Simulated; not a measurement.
# Zr2NO3Al, a composed functional: a self-consistent calculation at fixed positions

Program: an electronic-structure code (development build), plane waves with its own PAW datasets. The cell is a known structure type with other elements put in, at an estimated volume. It was generated, and needn't be a real material.

## Input

Lengths are in Å, energies in eV and positions fractional. Keys for the starting density, mixing and convergence are left out.

```yaml
crystal:
  lattice:
    - [0.0, 3.379143, 0.0]
    - [3.379143, 0.0, 0.0]
    - [1.689572, 1.689572, -5.714653]
  atoms:
    - { symbol: Zr, position: [0.6517, 0.6517, 0.6966] }
    - { symbol: "N", position: [0.17, 0.17, 0.66] }
    - { symbol: O, position: [0.5086, 0.0086, 0.9828] }
    - { symbol: O, position: [0.0086, 0.5086, 0.9828] }
    - { symbol: Al, position: [0.0, 0.0, 0.0] }
    - { symbol: O, position: [0.8335, 0.8335, 0.333] }
    - { symbol: Zr, position: [0.3649, 0.3649, 0.2702] }
kpoints:
  mp_grid: { grid: [6, 6, 3], shift: [0.5, 0.5, 0.0] }
magnetization:
  spin_polarized: false
scf:
  occupations: { method: fermi_dirac }
  lower_state_search: "off"
hamiltonian:
  pseudopotentials: { kind: paw }
  xc: { exchange: { pbe: 0.38, slater: 0.62 }, correlation: pbe }
basis:
  ecutwfc: 420
```

## Result

- Free energy: -10741.0861 eV per cell, -1534.4409 eV per atom (its zero depends on the PAW datasets)
- Energy extrapolated to zero smearing: -10741.0257 eV per cell
- Valence electrons: 50
- k-points at the start of the run: 33
- Spin: not polarised

Electrons near each atom are the smooth valence density's integral over a sphere (radii in Å: Zr 1.40, N 1.02, O 0.95, Al 1.40). The spheres may overlap, only waves up to 11 Å⁻¹ are summed, and the values aren't ionic charges.

| Atom | Electrons |
|---|---|
| Zr 1 | 10.30 |
| N 2 | 4.95 |
| O 3 | 6.00 |
| O 4 | 6.00 |
| Al 5 | 6.57 |
| O 6 | 5.76 |
| Zr 7 | 10.31 |

Long-wave Fourier components of the smooth valence density, as its integral over the cell times exp(-iG·r), in electrons:

| h k l | d, Å | Re | Im |
|---|---|---|---|
| 0 0 1 | 5.715 | 3.31 | -0.17 |
| 0 1 0 | 3.240 | -3.15 | 1.14 |
| 1 0 0 | 3.240 | -3.15 | 1.14 |
| 0 1 1 | 3.240 | -3.16 | -1.14 |
| 1 0 1 | 3.240 | -3.16 | -1.14 |
| 0 0 2 | 2.857 | -4.46 | 0.46 |
| 0 1 2 | 2.528 | 1.90 | 1.17 |
| 0 1 -1 | 2.528 | 1.90 | -1.17 |
| 1 0 2 | 2.528 | 1.90 | 1.17 |
| 1 0 -1 | 2.528 | 1.90 | -1.17 |
| 1 1 1 | 2.389 | 7.65 | 0.00 |
| 1 -1 0 | 2.389 | 7.65 | 0.00 |
| 1 1 0 | 2.204 | -11.5 | 1.81 |
| 1 1 2 | 2.204 | -11.5 | -1.81 |

This state isn't known to be the ground state.
